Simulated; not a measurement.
# SbLa, a composed functional: a self-consistent calculation at fixed positions

Program: an electronic-structure code (development build), plane waves with its own PAW datasets. The cell is a known structure type with other elements put in, then strained and with its atoms displaced. It was generated, and needn't be a real material.

## Input

Lengths are in Å, energies in eV and positions fractional. Keys for the starting density, mixing and convergence are left out.

```yaml
crystal:
  lattice:
    - [0.058312, 3.046405, 3.081052]
    - [3.085971, -0.005995, 3.14536]
    - [3.123466, 3.148207, -0.04349]
  atoms:
    - { symbol: Sb, position: [0.502406, 0.499007, 0.476885] }
    - { symbol: La, position: [0.991908, 0.982484, 0.002281] }
kpoints:
  mp_grid: { grid: [5, 5, 5], shift: [0.5, 0.0, 0.5] }
magnetization:
  spin_polarized: false
scf:
  occupations: { method: fermi_dirac, width: 0.0135 }
  lower_state_search: "off"
hamiltonian:
  pseudopotentials: { kind: paw }
  xc:
    exchange: { pbe: { weight: 1.0, kappa: 1.294, mu: 0.141 } }
    correlation: pbe
basis:
  ecutwfc: 420
```

## Result

- Free energy: -12592.0783 eV per cell, -6296.0391 eV per atom (its zero depends on the PAW datasets)
- Energy extrapolated to zero smearing: -12592.0780 eV per cell
- Valence electrons: 26
- k-points at the start of the run: 63
- Spin: not polarised

Electrons near each atom are the smooth valence density's integral over a sphere (radii in Å: Sb 1.40, La 1.40). The spheres may overlap, only waves up to 11 Å⁻¹ are summed, and the values aren't ionic charges.

| Atom | Electrons |
|---|---|
| Sb 1 | 13.36 |
| La 2 | 8.29 |

Long-wave Fourier components of the smooth valence density, as its integral over the cell times exp(-iG·r), in electrons:

| h k l | d, Å | Re | Im |
|---|---|---|---|
| 0 0 1 | 3.653 | -4.91 | -1.59 |
| 0 1 0 | 3.594 | -5.04 | 0.52 |
| 1 1 1 | 3.587 | -4.97 | -0.63 |
| 1 0 0 | 3.497 | -5.00 | 0.41 |
| 1 1 0 | 3.134 | 13.5 | 0.59 |
| 1 0 1 | 3.098 | 13.2 | 1.35 |
| 0 1 1 | 3.074 | 13.1 | 1.77 |
| 0 1 -1 | 2.242 | 8.65 | -0.66 |
| 1 1 2 | 2.217 | 8.30 | 2.08 |
| 1 2 1 | 2.203 | 8.35 | 1.43 |
| 1 0 -1 | 2.186 | 8.30 | -0.90 |
| 2 1 1 | 2.166 | 8.19 | 1.15 |
| 1 -1 0 | 2.149 | 8.16 | -0.24 |
| 1 1 -1 | 1.904 | -4.20 | 1.05 |

This state isn't known to be the ground state.
